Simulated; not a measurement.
# Hg2Er2, PBE: a self-consistent calculation at fixed positions

Program: an electronic-structure code (development build), plane waves with its own PAW datasets. The cell is strained, with displaced atoms. It was generated, and needn't be a real material.

## Input

Lengths are in Å, energies in eV and positions fractional. Keys for the starting density, mixing and convergence are left out.

```yaml
crystal:
  lattice:
    - [3.509563, -0.179276, -3.600274]
    - [-0.093614, 3.654949, 0.085662]
    - [3.544128, -0.007952, 3.63484]
  atoms:
    - { symbol: Hg, position: [0.006327, 0.537847, 0.485034] }
    - { symbol: Hg, position: [0.486845, 0.466888, 0.993301] }
    - { symbol: Er, position: [0.007035, 0.982855, 0.999532] }
    - { symbol: Er, position: [0.472148, 0.994683, 0.54125] }
kpoints:
  mp_grid: { grid: [4, 5, 4], shift: [0.0, 0.5, 0.5] }
magnetization:
  spin_polarized: true
scf:
  occupations: { method: fermi_dirac }
hamiltonian:
  pseudopotentials: { kind: paw }
  xc: pbe
basis:
  ecutwfc: 420
```

## Result

- Free energy: -51803.0566 eV per cell, -12950.7642 eV per atom (its zero depends on the PAW datasets)
- Energy extrapolated to zero smearing: -51802.9111 eV per cell
- Valence electrons: 84
- k-points at the start of the run: 40
- Spin: collinear
- Total spin moment of the cell: about 5.0 μB

Electrons near each atom are the smooth valence density's integral over a sphere (radii in Å: Hg 1.40, Er 1.40). The spheres may overlap, only waves up to 11 Å⁻¹ are summed, and the values aren't ionic charges. The spin moments are the program's own, from other spheres that don't overlap.

| Atom | Electrons | Spin moment, μB |
|---|---|---|
| Hg 1 | 18.77 | 0.00 |
| Hg 2 | 18.77 | 0.00 |
| Er 3 | 19.99 | 2.48 |
| Er 4 | 20.02 | 2.48 |

Long-wave Fourier components of the smooth valence density, as the integral over the cell of the density times exp(-iG·r), in electrons:

| h k l | d, Å | Re | Im |
|---|---|---|---|
| 0 0 1 | 5.075 | 0.68 | 3.94 |
| 1 0 0 | 5.017 | 0.31 | -6.09 |
| 0 1 0 | 3.648 | 4.21 | 2.71 |
| 1 0 -1 | 3.614 | 2.20 | 7.39 |
| 1 0 1 | 3.523 | 3.67 | -4.53 |
| 1 -1 0 | 3.054 | 0.12 | -8.39 |
| 0 1 -1 | 2.969 | 0.02 | -8.73 |
| 0 1 1 | 2.956 | 0.54 | -0.07 |
| 1 1 0 | 2.857 | 0.23 | 4.73 |
| 1 -1 -1 | 2.631 | 47.0 | 2.41 |
| 1 -1 1 | 2.603 | 47.2 | -1.24 |
| 0 0 2 | 2.538 | 44.9 | -3.40 |
| 1 1 -1 | 2.509 | 43.9 | 5.26 |
| 2 0 0 | 2.509 | 45.4 | 4.12 |

This state isn't known to be the ground state. An open f shell has many self-consistent states, and a run often ends in a higher one.
